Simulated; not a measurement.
# Ir4Ce2Sn4, PBE: a self-consistent calculation at fixed positions

Program: an electronic-structure code (development build), plane waves with its own PAW datasets. The cell is strained, with displaced atoms. It was generated, and needn't be a real material.

## Input

Lengths are in Å, energies in eV and positions fractional. Keys for the starting density, mixing and convergence are left out.

```yaml
crystal:
  lattice:
    - [4.50667, -0.082464, 0.074183]
    - [-0.082464, 4.251906, 0.129204]
    - [0.165614, 0.288446, 9.570845]
  atoms:
    - { symbol: Ir, position: [0.985612, 0.506848, 0.640883] }
    - { symbol: Ir, position: [0.513334, 0.002736, 0.364696] }
    - { symbol: Ce, position: [0.998088, 0.500787, 0.238748] }
    - { symbol: Ce, position: [0.49832, 0.006448, 0.752309] }
    - { symbol: Sn, position: [0.002167, 0.002295, 0.498859] }
    - { symbol: Sn, position: [0.494099, 0.503215, 0.502487] }
    - { symbol: Ir, position: [0.00681, 0.997211, 0.999627] }
    - { symbol: Ir, position: [0.506475, 0.506972, 0.003227] }
    - { symbol: Sn, position: [0.012364, 0.496554, 0.890952] }
    - { symbol: Sn, position: [0.490657, 0.993056, 0.11379] }
kpoints:
  mp_grid: { grid: [4, 4, 2], shift: [0.0, 0.0, 0.5] }
magnetization:
  spin_polarized: false
scf:
  occupations: { method: fermi_dirac }
  lower_state_search: "off"
hamiltonian:
  pseudopotentials: { kind: paw }
  xc: pbe
basis:
  ecutwfc: 420
```

## Result

- Free energy: -84989.1899 eV per cell, -8498.9190 eV per atom (its zero depends on the PAW datasets)
- Energy extrapolated to zero smearing: -84988.9716 eV per cell
- Valence electrons: 148
- k-points at the start of the run: 16
- Spin: not polarised

Electrons near each atom are the smooth valence density's integral over a sphere (radii in Å: Ir 1.40, Ce 1.40, Sn 1.40). The spheres may overlap, only waves up to 11 Å⁻¹ are summed, and the values aren't ionic charges.

| Atom | Electrons |
|---|---|
| Ir 1 | 16.45 |
| Ir 2 | 16.47 |
| Ce 3 | 9.40 |
| Ce 4 | 9.39 |
| Sn 5 | 12.80 |
| Sn 6 | 12.81 |
| Ir 7 | 16.55 |
| Ir 8 | 16.53 |
| Sn 9 | 13.28 |
| Sn 10 | 13.25 |

Long-wave Fourier components of the smooth valence density, as its integral over the cell times exp(-iG·r), in electrons:

| h k l | d, Å | Re | Im |
|---|---|---|---|
| 0 0 1 | 9.553 | 6.07 | -0.08 |
| 0 0 2 | 4.777 | 32.5 | -1.54 |
| 1 0 0 | 4.502 | -0.03 | 0.31 |
| 0 1 0 | 4.244 | 0.01 | 1.17 |
| 1 0 1 | 4.129 | 1.13 | 16.7 |
| 1 0 -1 | 4.018 | 0.72 | -20.6 |
| 0 1 1 | 3.970 | -0.76 | -17.8 |
| 0 1 -1 | 3.793 | -1.03 | 18.9 |
| 1 0 2 | 3.336 | 0.07 | -5.21 |
| 0 1 2 | 3.274 | 1.46 | 6.79 |
| 1 0 -2 | 3.220 | -0.41 | 2.98 |
| 0 0 3 | 3.184 | 12.2 | -1.04 |
| 1 -1 0 | 3.150 | -9.66 | -0.42 |
| 0 1 -2 | 3.080 | -0.97 | -4.71 |

This state isn't known to be the ground state.
